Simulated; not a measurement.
# U2Pb6, r2SCAN: a self-consistent calculation at fixed positions

Program: an electronic-structure code (development build), plane waves with its own PAW datasets. The cell matches entry 1522379 of the Crystallography Open Database, at 1.038 times its volume per atom.

## Input

Lengths are in Å, energies in eV and positions fractional. Keys for the starting density, mixing and convergence are left out.

```yaml
crystal:
  lattice:
    - [4.85173848, 0.0, 0.0]
    - [0.0, 9.70347695, 0.0]
    - [0.0, 0.0, 4.85173848]
  atoms:
    - { symbol: U, position: [0.0, 0.0, 0.0], spin: 2.0 }
    - { symbol: U, position: [0.0, 0.5, 0.0], spin: -2.0 }
    - { symbol: Pb, position: [0.0, 0.25, 0.5], spin: 0.0 }
    - { symbol: Pb, position: [0.0, 0.75, 0.5], spin: 0.0 }
    - { symbol: Pb, position: [0.5, 0.0, 0.5], spin: 0.0 }
    - { symbol: Pb, position: [0.5, 0.5, 0.5], spin: 0.0 }
    - { symbol: Pb, position: [0.5, 0.25, 0.0], spin: 0.0 }
    - { symbol: Pb, position: [0.5, 0.75, 0.0], spin: 0.0 }
kpoints:
  mp_grid: { grid: [4, 2, 4], shift: [0.0, 0.5, 0.0] }
magnetization:
  spin_polarized: true
scf:
  occupations: { method: fermi_dirac }
hamiltonian:
  pseudopotentials: { kind: paw }
  xc: r2scan
basis:
  ecutwfc: 500
```

## Result

- Free energy: -99724.5069 eV per cell, -12465.5634 eV per atom (its zero depends on the PAW datasets)
- Energy extrapolated to zero smearing: -99724.4291 eV per cell
- Valence electrons: 112
- k-points at the start of the run: 16 (the crystal's symmetry wasn't imposed)
- Spin: collinear
- Total spin moment of the cell: about 0.0 μB

Electrons near each atom are the smooth valence density's integral over a sphere (radii in Å: U 1.40, Pb 1.40). The spheres may overlap, only waves up to 11 Å⁻¹ are summed, and the values aren't ionic charges. The spin moments are the program's own, from other spheres that don't overlap.

| Atom | Electrons | Spin moment, μB |
|---|---|---|
| U 1 | 10.86 | 2.79 |
| U 2 | 10.86 | -2.79 |
| Pb 3 | 12.09 | 0.00 |
| Pb 4 | 12.09 | 0.00 |
| Pb 5 | 12.10 | -0.01 |
| Pb 6 | 12.10 | 0.01 |
| Pb 7 | 12.09 | 0.00 |
| Pb 8 | 12.09 | 0.00 |

Long-wave Fourier components of the smooth valence density, as the integral over the cell of the density times exp(-iG·r), in electrons:

| h k l | d, Å | Re | Im |
|---|---|---|---|
| 0 0 1 | 4.852 | -2.54 | 0.00 |
| 1 0 0 | 4.852 | -2.54 | 0.00 |
| 0 2 0 | 4.852 | -2.53 | 0.00 |
| 1 0 1 | 3.431 | -3.79 | 0.00 |
| 1 0 -1 | 3.431 | -3.79 | 0.00 |
| 0 2 1 | 3.431 | -3.85 | 0.00 |
| 0 2 -1 | 3.431 | -3.85 | 0.00 |
| 1 2 0 | 3.431 | -3.85 | 0.00 |
| 1 -2 0 | 3.431 | -3.85 | 0.00 |
| 1 1 1 | 3.235 | -0.03 | 0.00 |
| 1 1 -1 | 3.235 | 0.03 | 0.00 |
| 1 -1 1 | 3.235 | -0.03 | 0.00 |
| 1 -1 -1 | 3.235 | 0.03 | 0.00 |
| 1 2 1 | 2.801 | 51.5 | 0.00 |

This state isn't known to be the ground state. An open f shell has many self-consistent states, and a run often ends in a higher one.
